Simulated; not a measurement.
# YF6K2, a composed functional: a self-consistent calculation at fixed positions

Program: an electronic-structure code (development build), plane waves with its own PAW datasets. The cell is a known structure type with other elements put in, then strained and with its atoms displaced. It was generated, and needn't be a real material.

## Input

Lengths are in Å, energies in eV and positions fractional. Keys for the starting density, mixing and convergence are left out.

```yaml
crystal:
  lattice:
    - [3.169692, 5.472769, -0.00212]
    - [-3.163127, 5.468979, -0.00316]
    - [0.000813, -0.002383, 5.033029]
  atoms:
    - { symbol: "Y", position: [0.999913, 0.007729, 0.996534] }
    - { symbol: F, position: [0.152822, 0.672275, 0.1997] }
    - { symbol: F, position: [0.16507, 0.156114, 0.200121] }
    - { symbol: F, position: [0.679905, 0.155046, 0.20484] }
    - { symbol: F, position: [0.835072, 0.320808, 0.796945] }
    - { symbol: F, position: [0.306976, 0.851035, 0.813304] }
    - { symbol: F, position: [0.839345, 0.839343, 0.794921] }
    - { symbol: K, position: [0.325311, 0.320145, 0.692186] }
    - { symbol: K, position: [0.660637, 0.670157, 0.305772] }
kpoints:
  mp_grid: { grid: [4, 4, 4], shift: [0.0, 0.0, 0.5] }
magnetization:
  spin_polarized: false
scf:
  occupations: { method: gaussian, width: 0.0415 }
  lower_state_search: "off"
hamiltonian:
  pseudopotentials: { kind: paw }
  xc: { exchange: r2scan, correlation: pbe }
basis:
  ecutwfc: 500
```

## Result

- Free energy: -11812.2593 eV per cell, -1312.4733 eV per atom (its zero depends on the PAW datasets)
- Energy extrapolated to zero smearing: -11812.2472 eV per cell
- Valence electrons: 71
- k-points at the start of the run: 32
- Spin: not polarised

Electrons near each atom are the smooth valence density's integral over a sphere (radii in Å: Y 1.40, F 0.96, K 1.40). The spheres may overlap, only waves up to 11 Å⁻¹ are summed, and the values aren't ionic charges.

| Atom | Electrons |
|---|---|
| Y 1 | 9.80 |
| F 2 | 6.69 |
| F 3 | 6.75 |
| F 4 | 6.71 |
| F 5 | 6.75 |
| F 6 | 6.77 |
| F 7 | 6.70 |
| K 8 | 7.78 |
| K 9 | 7.78 |

Long-wave Fourier components of the smooth valence density, as its integral over the cell times exp(-iG·r), in electrons:

| h k l | d, Å | Re | Im |
|---|---|---|---|
| 1 0 0 | 5.484 | 10.1 | -0.33 |
| 0 1 0 | 5.478 | 10.7 | -0.79 |
| 1 1 0 | 5.471 | 8.35 | -0.42 |
| 0 0 1 | 5.033 | 15.3 | -0.01 |
| 1 0 -1 | 3.708 | 10.3 | -1.65 |
| 0 1 -1 | 3.708 | 9.82 | -0.35 |
| 1 0 1 | 3.708 | 11.2 | 0.20 |
| 1 1 -1 | 3.706 | 11.2 | -0.83 |
| 0 1 1 | 3.705 | 12.1 | 0.82 |
| 1 1 1 | 3.702 | 11.2 | -0.51 |
| 1 -1 0 | 3.166 | 5.11 | -0.76 |
| 2 1 0 | 3.162 | 4.82 | 1.54 |
| 1 2 0 | 3.159 | 4.73 | -0.50 |
| 2 0 0 | 2.742 | -16.4 | -1.21 |

This state isn't known to be the ground state.
